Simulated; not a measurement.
# O5Ba2MoMn, PBE: a self-consistent calculation at fixed positions

Program: an electronic-structure code (development build), plane waves with its own PAW datasets. The cell is a crystal's, with a point defect. It was generated, and needn't be a real material.

## Input

Lengths are in Å, energies in eV and positions fractional. Keys for the starting density, mixing and convergence are left out.

```yaml
crystal:
  lattice:
    - [-0.036023, 4.219004, 4.200816]
    - [4.084739, 0.014302, 4.150492]
    - [4.126037, 4.209977, -0.026996]
  atoms:
    - { symbol: O, position: [0.727903, 0.259018, 0.267909] }
    - { symbol: O, position: [0.291564, 0.729427, 0.276398] }
    - { symbol: O, position: [0.768277, 0.278828, 0.709271] }
    - { symbol: O, position: [0.248419, 0.250484, 0.744341] }
    - { symbol: O, position: [0.756353, 0.701453, 0.303583] }
    - { symbol: Ba, position: [0.265057, 0.209341, 0.246468] }
    - { symbol: Ba, position: [0.726836, 0.738597, 0.774635] }
    - { symbol: Mo, position: [0.515502, 0.512535, 0.519828] }
    - { symbol: Mn, position: [0.972377, 0.023369, 0.017616] }
kpoints:
  mp_grid: { grid: [4, 4, 4], shift: [0.5, 0.0, 0.5] }
magnetization:
  spin_polarized: false
scf:
  occupations: { method: fermi_dirac }
  lower_state_search: "off"
hamiltonian:
  pseudopotentials: { kind: paw }
  xc: pbe
basis:
  ecutwfc: 420
```

## Result

- Free energy: -23594.2323 eV per cell, -2621.5814 eV per atom (its zero depends on the PAW datasets)
- Energy extrapolated to zero smearing: -23594.1064 eV per cell
- Valence electrons: 79
- k-points at the start of the run: 32
- Spin: not polarised

Electrons near each atom are the smooth valence density's integral over a sphere (radii in Å: O 0.95, Ba 1.40, Mo 1.40, Mn 1.40). The spheres may overlap, only waves up to 11 Å⁻¹ are summed, and the values aren't ionic charges.

| Atom | Electrons |
|---|---|
| O 1 | 5.61 |
| O 2 | 5.63 |
| O 3 | 5.69 |
| O 4 | 5.56 |
| O 5 | 5.72 |
| Ba 6 | 7.38 |
| Ba 7 | 7.38 |
| Mo 8 | 13.34 |
| Mn 9 | 14.25 |

Long-wave Fourier components of the smooth valence density, as its integral over the cell times exp(-iG·r), in electrons:

| h k l | d, Å | Re | Im |
|---|---|---|---|
| 1 0 0 | 4.855 | -0.88 | 8.58 |
| 0 0 1 | 4.841 | -1.70 | -5.31 |
| 1 1 1 | 4.799 | 0.83 | -3.31 |
| 0 1 0 | 4.777 | -0.54 | -6.48 |
| 1 0 1 | 4.207 | 16.2 | -1.05 |
| 1 1 0 | 4.189 | 16.2 | -6.68 |
| 0 1 1 | 4.123 | 26.2 | -5.00 |
| 2 1 1 | 2.977 | 11.2 | 2.80 |
| 1 0 -1 | 2.966 | 19.3 | -0.71 |
| 0 1 -1 | 2.960 | 12.4 | -0.18 |
| 1 1 2 | 2.947 | 19.0 | -4.38 |
| 1 -1 0 | 2.943 | 19.1 | 1.30 |
| 1 2 1 | 2.911 | 18.3 | -5.80 |
| 2 1 0 | 2.540 | 3.74 | 7.65 |

This state isn't known to be the ground state.
